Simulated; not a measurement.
# Rh4Si4, PBE: a self-consistent calculation at fixed positions

Program: an electronic-structure code (development build), plane waves with its own PAW datasets. The cell is strained, with displaced atoms. It was generated, and needn't be a real material.

## Input

Lengths are in Å, energies in eV and positions fractional. Keys for the starting density, mixing and convergence are left out.

```yaml
crystal:
  lattice:
    - [4.624357, -0.002821, -0.018714]
    - [-0.002808, 4.553001, -0.012682]
    - [2.165439, -0.015154, 4.996881]
  atoms:
    - { symbol: Rh, position: [0.164282, 0.823748, 0.117185] }
    - { symbol: Rh, position: [0.278111, 0.353458, 0.43387] }
    - { symbol: Rh, position: [0.761509, 0.164459, 0.911031] }
    - { symbol: Rh, position: [0.706342, 0.671436, 0.585582] }
    - { symbol: Si, position: [0.205374, 0.881891, 0.613114] }
    - { symbol: Si, position: [0.326726, 0.360308, 0.916762] }
    - { symbol: Si, position: [0.783772, 0.15534, 0.400275] }
    - { symbol: Si, position: [0.697898, 0.648726, 0.09616] }
kpoints:
  mp_grid: { grid: [4, 4, 4], shift: [0.5, 0.0, 0.0] }
magnetization:
  spin_polarized: false
scf:
  occupations: { method: fermi_dirac }
  lower_state_search: "off"
hamiltonian:
  pseudopotentials: { kind: paw }
  xc: pbe
basis:
  ecutwfc: 420
```

## Result

- Free energy: -28159.9989 eV per cell, -3519.9999 eV per atom (its zero depends on the PAW datasets)
- Energy extrapolated to zero smearing: -28159.9828 eV per cell
- Valence electrons: 84
- k-points at the start of the run: 32
- Spin: not polarised

Electrons near each atom are the smooth valence density's integral over a sphere (radii in Å: Rh 1.40, Si 1.40). The spheres may overlap, only waves up to 11 Å⁻¹ are summed, and the values aren't ionic charges.

| Atom | Electrons |
|---|---|
| Rh 1 | 16.69 |
| Rh 2 | 16.65 |
| Rh 3 | 16.73 |
| Rh 4 | 16.68 |
| Si 5 | 3.79 |
| Si 6 | 3.95 |
| Si 7 | 3.83 |
| Si 8 | 3.83 |

Long-wave Fourier components of the smooth valence density, as its integral over the cell times exp(-iG·r), in electrons:

| h k l | d, Å | Re | Im |
|---|---|---|---|
| 0 0 1 | 5.005 | -2.35 | -0.46 |
| 0 1 0 | 4.553 | -1.52 | 1.39 |
| 1 0 0 | 4.250 | 1.20 | 1.75 |
| 1 0 1 | 4.144 | -13.0 | -1.29 |
| 0 1 -1 | 3.377 | 14.1 | -0.79 |
| 0 1 1 | 3.359 | 20.5 | -0.96 |
| 1 1 0 | 3.109 | 6.40 | 6.24 |
| 1 -1 0 | 3.105 | 6.49 | -0.72 |
| 1 -1 1 | 3.070 | -32.7 | -3.26 |
| 1 1 1 | 3.059 | 32.1 | 1.23 |
| 1 0 -1 | 2.749 | 25.5 | 6.55 |
| 1 0 2 | 2.664 | -3.68 | -1.96 |
| 0 0 2 | 2.503 | 15.9 | -2.19 |
| 1 1 -1 | 2.357 | 18.3 | 5.50 |

This state isn't known to be the ground state.
